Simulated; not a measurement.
# LiRe, r2SCAN: a self-consistent calculation at fixed positions

Program: an electronic-structure code (development build), plane waves with its own PAW datasets. The cell is a known structure type with other elements put in, at an estimated volume. It was generated, and needn't be a real material.

## Input

Lengths are in Å, energies in eV and positions fractional. Keys for the starting density, mixing and convergence are left out.

```yaml
crystal:
  lattice:
    - [0.0, 2.28495005, 2.28495005]
    - [2.28495005, 0.0, 2.28495005]
    - [2.28495005, 2.28495005, 0.0]
  atoms:
    - { symbol: Li, position: [0.0, 0.0, 0.0] }
    - { symbol: Re, position: [0.5, 0.5, 0.5] }
kpoints:
  mp_grid: { grid: [7, 7, 7], shift: [0.0, 0.0, 0.0] }
magnetization:
  spin_polarized: false
scf:
  occupations: { method: fermi_dirac }
  lower_state_search: "off"
hamiltonian:
  pseudopotentials: { kind: paw }
  xc: r2scan
basis:
  ecutwfc: 500
```

## Result

- Free energy: -11082.7932 eV per cell, -5541.3966 eV per atom (its zero depends on the PAW datasets)
- Energy extrapolated to zero smearing: -11082.7726 eV per cell
- Valence electrons: 18
- k-points at the start of the run: 20
- Spin: not polarised

Electrons near each atom are the smooth valence density's integral over a sphere (radii in Å: Li 1.40, Re 1.40). The spheres may overlap, only waves up to 11 Å⁻¹ are summed, and the values aren't ionic charges.

| Atom | Electrons |
|---|---|
| Li 1 | 4.87 |
| Re 2 | 13.46 |

Long-wave Fourier components of the smooth valence density, as its integral over the cell times exp(-iG·r), in electrons:

| h k l | d, Å | Re | Im |
|---|---|---|---|
| 0 0 1 | 2.638 | -5.21 | 0.00 |
| 0 1 0 | 2.638 | -5.21 | 0.00 |
| 1 0 0 | 2.638 | -5.21 | 0.00 |
| 1 1 1 | 2.638 | -5.21 | 0.00 |
| 0 1 1 | 2.285 | 7.31 | 0.00 |
| 1 0 1 | 2.285 | 7.31 | 0.00 |
| 1 1 0 | 2.285 | 7.31 | 0.00 |
| 1 2 1 | 1.616 | 4.13 | 0.00 |
| 2 1 1 | 1.616 | 4.13 | 0.00 |
| 0 1 -1 | 1.616 | 4.13 | 0.00 |
| 1 0 -1 | 1.616 | 4.13 | 0.00 |
| 1 1 2 | 1.616 | 4.13 | 0.00 |
| 1 -1 0 | 1.616 | 4.13 | 0.00 |
| 0 1 2 | 1.378 | -0.65 | 0.00 |

This state isn't known to be the ground state.
